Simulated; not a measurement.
# Zn13Fe, PBE: a self-consistent calculation at fixed positions

Program: an electronic-structure code (development build), plane waves with its own PAW datasets. The cell is disordered. It was generated, and needn't be a real material.

## Input

Lengths are in Å, energies in eV and positions fractional. Keys for the starting density, mixing and convergence are left out.

```yaml
crystal:
  lattice:
    - [5.996028, -0.595224, -0.67988]
    - [0.038497, 5.988108, 0.630903]
    - [0.229708, -0.039916, 6.014745]
  atoms:
    - { symbol: Zn, position: [0.818937, 0.540358, 0.731993] }
    - { symbol: Fe, position: [0.126113, 0.867749, 0.696929] }
    - { symbol: Zn, position: [0.047604, 0.401468, 0.071884] }
    - { symbol: Zn, position: [0.220178, 0.457776, 0.705709] }
    - { symbol: Zn, position: [0.207862, 0.921019, 0.115019] }
    - { symbol: Zn, position: [0.522108, 0.056878, 0.760023] }
    - { symbol: Zn, position: [0.236327, 0.197455, 0.40701] }
    - { symbol: Zn, position: [0.753626, 0.937512, 0.48007] }
    - { symbol: Zn, position: [0.394241, 0.626947, 0.357062] }
    - { symbol: Zn, position: [0.957055, 0.647632, 0.348328] }
    - { symbol: Zn, position: [0.656952, 0.330436, 0.410902] }
    - { symbol: Zn, position: [0.576998, 0.691887, 0.990782] }
    - { symbol: Zn, position: [0.819754, 0.035031, 0.073415] }
    - { symbol: Zn, position: [0.43083, 0.291621, 0.050117] }
kpoints:
  mp_grid: { grid: [3, 3, 3], shift: [0.5, 0.5, 0.0] }
magnetization:
  spin_polarized: false
scf:
  occupations: { method: fermi_dirac }
  lower_state_search: "off"
hamiltonian:
  pseudopotentials: { kind: paw }
  xc: pbe
basis:
  ecutwfc: 420
```

## Result

- Free energy: -47623.6943 eV per cell, -3401.6925 eV per atom (its zero depends on the PAW datasets)
- Energy extrapolated to zero smearing: -47623.5412 eV per cell
- Valence electrons: 172
- k-points at the start of the run: 14
- Spin: not polarised

Electrons near each atom are the smooth valence density's integral over a sphere (radii in Å: Zn 1.40, Fe 1.40). The spheres may overlap, only waves up to 11 Å⁻¹ are summed, and the values aren't ionic charges.

| Atom | Electrons |
|---|---|
| Zn 1 | 11.44 |
| Fe 2 | 15.52 |
| Zn 3 | 11.48 |
| Zn 4 | 11.44 |
| Zn 5 | 11.45 |
| Zn 6 | 11.44 |
| Zn 7 | 11.50 |
| Zn 8 | 11.41 |
| Zn 9 | 11.45 |
| Zn 10 | 11.52 |
| Zn 11 | 11.50 |
| Zn 12 | 11.39 |
| Zn 13 | 11.39 |
| Zn 14 | 11.58 |

Long-wave Fourier components of the smooth valence density, as its integral over the cell times exp(-iG·r), in electrons:

| h k l | d, Å | Re | Im |
|---|---|---|---|
| 1 0 0 | 6.019 | 1.60 | -7.81 |
| 0 0 1 | 5.978 | -1.63 | -3.93 |
| 0 1 0 | 5.964 | -2.07 | 3.88 |
| 1 -1 0 | 4.457 | 2.77 | -10.2 |
| 0 1 1 | 4.430 | -3.76 | -1.03 |
| 1 0 -1 | 4.384 | -5.28 | -2.90 |
| 1 0 1 | 4.112 | -4.16 | -2.16 |
| 1 1 0 | 4.046 | -5.86 | 14.4 |
| 0 1 -1 | 4.041 | 10.1 | -6.97 |
| 1 -1 -1 | 3.790 | -7.40 | 20.1 |
| 1 -1 1 | 3.390 | 9.24 | -0.72 |
| 1 1 1 | 3.380 | -4.12 | -20.3 |
| 1 1 -1 | 3.321 | -0.66 | -2.04 |
| 2 0 0 | 3.010 | -11.6 | -9.74 |

This state isn't known to be the ground state.
